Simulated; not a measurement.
# NCH5, PBE: a self-consistent calculation at fixed positions

Program: an electronic-structure code (development build), plane waves with its own PAW datasets. The system is an isolated atom, molecule or cluster in a periodic box.

## Input

Lengths are in Å, energies in eV and positions fractional. Keys for the starting density, mixing and convergence are left out.

```yaml
crystal:
  lattice:
    - [9.119762, 0.0, 0.0]
    - [0.0, 10.128592, 0.0]
    - [0.0, 0.0, 9.661694]
  atoms:
    - { symbol: "N", position: [0.477382464, 0.443644715, 0.462882286] }
    - { symbol: C, position: [0.513395806, 0.546263548, 0.549267809] }
    - { symbol: H, position: [0.476336045, 0.362384819, 0.513336283] }
    - { symbol: H, position: [0.552843111, 0.43815962, 0.37989695] }
    - { symbol: H, position: [0.402471911, 0.593239813, 0.611416367] }
    - { symbol: H, position: [0.558846836, 0.637615181, 0.498790812] }
    - { symbol: H, position: [0.597528089, 0.512888301, 0.62010305] }
kpoints:
  mp_grid: { grid: [1, 1, 1], shift: [0.0, 0.0, 0.0] }
magnetization:
  spin_polarized: false
scf:
  occupations: { method: fixed }
  lower_state_search: "off"
hamiltonian:
  pseudopotentials: { kind: paw }
  xc: pbe
basis:
  ecutwfc: 420
```

## Result

- Free energy: -714.7256 eV per cell, -102.1037 eV per atom (its zero depends on the PAW datasets)
- Valence electrons: 14
- k-points at the start of the run: 1
- Spin: not polarised

Electrons near each atom are the smooth valence density's integral over a sphere (radii in Å: N 1.02, C 1.06, H 0.66). The spheres may overlap, only waves up to 11 Å⁻¹ are summed, and the values aren't ionic charges.

| Atom | Electrons |
|---|---|
| N 1 | 5.62 |
| C 2 | 4.70 |
| H 3 | 1.09 |
| H 4 | 0.89 |
| H 5 | 0.71 |
| H 6 | 0.84 |
| H 7 | 0.90 |

Long-wave Fourier components of the smooth valence density, as its integral over the cell times exp(-iG·r), in electrons:

| h k l | d, Å | Re | Im |
|---|---|---|---|
| 0 1 0 | 10.129 | -12.1 | -0.29 |
| 0 0 1 | 9.662 | -12.3 | 0.71 |
| 1 0 0 | 9.120 | -12.7 | -0.01 |
| 0 1 1 | 6.991 | 9.36 | -0.26 |
| 0 1 -1 | 6.991 | 11.9 | 0.98 |
| 1 1 0 | 6.777 | 10.7 | 0.36 |
| 1 -1 0 | 6.777 | 11.4 | -0.41 |
| 1 0 1 | 6.632 | 11.1 | -0.44 |
| 1 0 -1 | 6.632 | 11.4 | 0.56 |
| 1 1 1 | 5.548 | -8.02 | 0.09 |
| 1 1 -1 | 5.548 | -10.7 | -1.03 |
| 1 -1 1 | 5.548 | -11.1 | 0.70 |
| 1 -1 -1 | 5.548 | -9.20 | 0.06 |
| 0 2 0 | 5.064 | 7.69 | 0.65 |

This state isn't known to be the ground state.
